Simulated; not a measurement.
# Rb2Br6C, PBE: a self-consistent calculation at fixed positions

Program: an electronic-structure code (development build), plane waves with its own PAW datasets. The cell is a known structure type with other elements put in, then strained and with its atoms displaced. It was generated, and needn't be a real material.

## Input

Lengths are in Å, energies in eV and positions fractional. Keys for the starting density, mixing and convergence are left out.

```yaml
crystal:
  lattice:
    - [0.164144, 5.262715, 5.518998]
    - [5.389837, -0.106656, 5.789798]
    - [5.285425, 5.429104, -0.002244]
  atoms:
    - { symbol: Rb, position: [0.252994, 0.208856, 0.218488] }
    - { symbol: Rb, position: [0.785327, 0.752426, 0.748144] }
    - { symbol: Br, position: [0.753189, 0.240969, 0.261462] }
    - { symbol: Br, position: [0.214951, 0.778085, 0.286493] }
    - { symbol: Br, position: [0.254645, 0.72958, 0.708068] }
    - { symbol: Br, position: [0.733585, 0.267819, 0.801129] }
    - { symbol: Br, position: [0.306817, 0.316392, 0.764762] }
    - { symbol: Br, position: [0.767355, 0.73355, 0.285673] }
    - { symbol: C, position: [0.017428, 0.987446, 0.013651] }
kpoints:
  mp_grid: { grid: [3, 3, 3], shift: [0.0, 0.5, 0.5] }
magnetization:
  spin_polarized: false
scf:
  occupations: { method: fermi_dirac, width: 0.06 }
  lower_state_search: "off"
hamiltonian:
  pseudopotentials: { kind: paw }
  xc: pbe
basis:
  ecutwfc: 420
```

## Result

- Free energy: -23484.6540 eV per cell, -2609.4060 eV per atom (its zero depends on the PAW datasets)
- Energy extrapolated to zero smearing: -23484.5707 eV per cell
- Valence electrons: 64
- k-points at the start of the run: 14
- Spin: not polarised

Electrons near each atom are the smooth valence density's integral over a sphere (radii in Å: Rb 1.40, Br 1.40, C 1.06). The spheres may overlap, only waves up to 11 Å⁻¹ are summed, and the values aren't ionic charges.

| Atom | Electrons |
|---|---|
| Rb 1 | 7.47 |
| Rb 2 | 7.44 |
| Br 3 | 5.88 |
| Br 4 | 5.92 |
| Br 5 | 5.87 |
| Br 6 | 5.89 |
| Br 7 | 5.92 |
| Br 8 | 5.90 |
| C 9 | 2.84 |

Long-wave Fourier components of the smooth valence density, as its integral over the cell times exp(-iG·r), in electrons:

| h k l | d, Å | Re | Im |
|---|---|---|---|
| 0 1 0 | 6.444 | 2.37 | 0.87 |
| 1 1 1 | 6.292 | -5.79 | 0.45 |
| 0 0 1 | 6.287 | 2.58 | -0.52 |
| 1 0 0 | 6.042 | 4.05 | 0.02 |
| 1 1 0 | 5.645 | 2.36 | 4.69 |
| 1 0 1 | 5.394 | -0.27 | -2.53 |
| 0 1 1 | 5.251 | -0.07 | -12.4 |
| 0 1 -1 | 4.001 | 5.64 | -0.55 |
| 1 2 1 | 3.943 | 6.57 | 1.44 |
| 2 1 1 | 3.806 | 6.73 | 6.30 |
| 1 1 2 | 3.787 | 3.73 | -1.28 |
| 1 0 -1 | 3.753 | 4.50 | 2.30 |
| 1 -1 0 | 3.738 | 5.22 | -5.06 |
| 1 2 0 | 3.460 | 2.11 | -2.59 |

This state isn't known to be the ground state.
